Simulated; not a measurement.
# V2Pb2O6, PBE +U: a self-consistent calculation at fixed positions

Program: an electronic-structure code (development build), plane waves with its own PAW datasets. The cell matches entry 4000425 of the Crystallography Open Database, at 1.046 times its volume per atom.

## Input

Lengths are in Å, energies in eV and positions fractional. Keys for the starting density, mixing and convergence are left out.

```yaml
crystal:
  lattice:
    - [3.8581006, 0.0, 0.0]
    - [0.0, 3.8581006, 0.0]
    - [0.0, 0.0, 9.48328956]
  atoms:
    - { symbol: V, position: [0.0, 0.0, 0.0] }
    - { symbol: V, position: [0.0, 0.0, 0.5] }
    - { symbol: Pb, position: [0.5, 0.5, 0.2854] }
    - { symbol: Pb, position: [0.5, 0.5, 0.7854] }
    - { symbol: O, position: [0.5, 0.0, 0.4403] }
    - { symbol: O, position: [0.5, 0.0, 0.9403] }
    - { symbol: O, position: [0.0, 0.5, 0.4403] }
    - { symbol: O, position: [0.0, 0.5, 0.9403] }
    - { symbol: O, position: [0.0, 0.0, 0.179] }
    - { symbol: O, position: [0.0, 0.0, 0.679] }
kpoints:
  mp_grid: { grid: [5, 5, 2], shift: [0.5, 0.5, 0.5] }
magnetization:
  spin_polarized: true
scf:
  occupations: { method: fermi_dirac, width: 0.017 }
hamiltonian:
  pseudopotentials: { kind: paw }
  xc: pbe
  hubbard:
    projectors: all-electron-ortho-atomic
    sites: [{ species: V, l: d, u_eff: 5.48 }]
basis:
  ecutwfc: 420
```

## Result

- Free energy: -33037.0927 eV per cell, -3303.7093 eV per atom (its zero depends on the PAW datasets)
- Energy extrapolated to zero smearing: -33037.0927 eV per cell
- Valence electrons: 90
- k-points at the start of the run: 6
- Spin: collinear
- Total spin moment of the cell: about 2.0 μB

Electrons near each atom are the smooth valence density's integral over a sphere (radii in Å: V 1.40, Pb 1.40, O 0.95). The spheres may overlap, only waves up to 11 Å⁻¹ are summed, and the values aren't ionic charges. The spin moments are the program's own, from other spheres that don't overlap.

| Atom | Electrons | Spin moment, μB |
|---|---|---|
| V 1 | 13.07 | 0.80 |
| V 2 | 13.07 | 0.80 |
| Pb 3 | 11.89 | 0.00 |
| Pb 4 | 11.89 | 0.00 |
| O 5 | 5.70 | -0.02 |
| O 6 | 5.70 | -0.02 |
| O 7 | 5.70 | -0.02 |
| O 8 | 5.70 | -0.02 |
| O 9 | 5.67 | -0.11 |
| O 10 | 5.67 | -0.11 |

Long-wave Fourier components of the smooth valence density, as its integral over the cell times exp(-iG·r), in electrons:

| h k l | d, Å | Re | Im |
|---|---|---|---|
| 0 0 2 | 4.742 | 11.0 | 15.2 |
| 0 1 0 | 3.858 | 10.4 | 0.00 |
| 1 0 0 | 3.858 | 10.4 | 0.00 |
| 0 1 2 | 2.993 | 24.1 | -13.4 |
| 0 1 -2 | 2.993 | 24.1 | 13.4 |
| 1 0 2 | 2.993 | 24.1 | -13.4 |
| 1 0 -2 | 2.993 | 24.1 | 13.4 |
| 1 1 0 | 2.728 | 20.1 | 0.00 |
| 1 -1 0 | 2.728 | 20.1 | 0.00 |
| 0 0 4 | 2.371 | 20.3 | 13.5 |
| 1 1 2 | 2.365 | -12.2 | -11.2 |
| 1 1 -2 | 2.365 | -12.2 | 11.2 |
| 1 -1 2 | 2.365 | -12.2 | -11.2 |
| 1 -1 -2 | 2.365 | -12.2 | 11.2 |

This state isn't known to be the ground state.
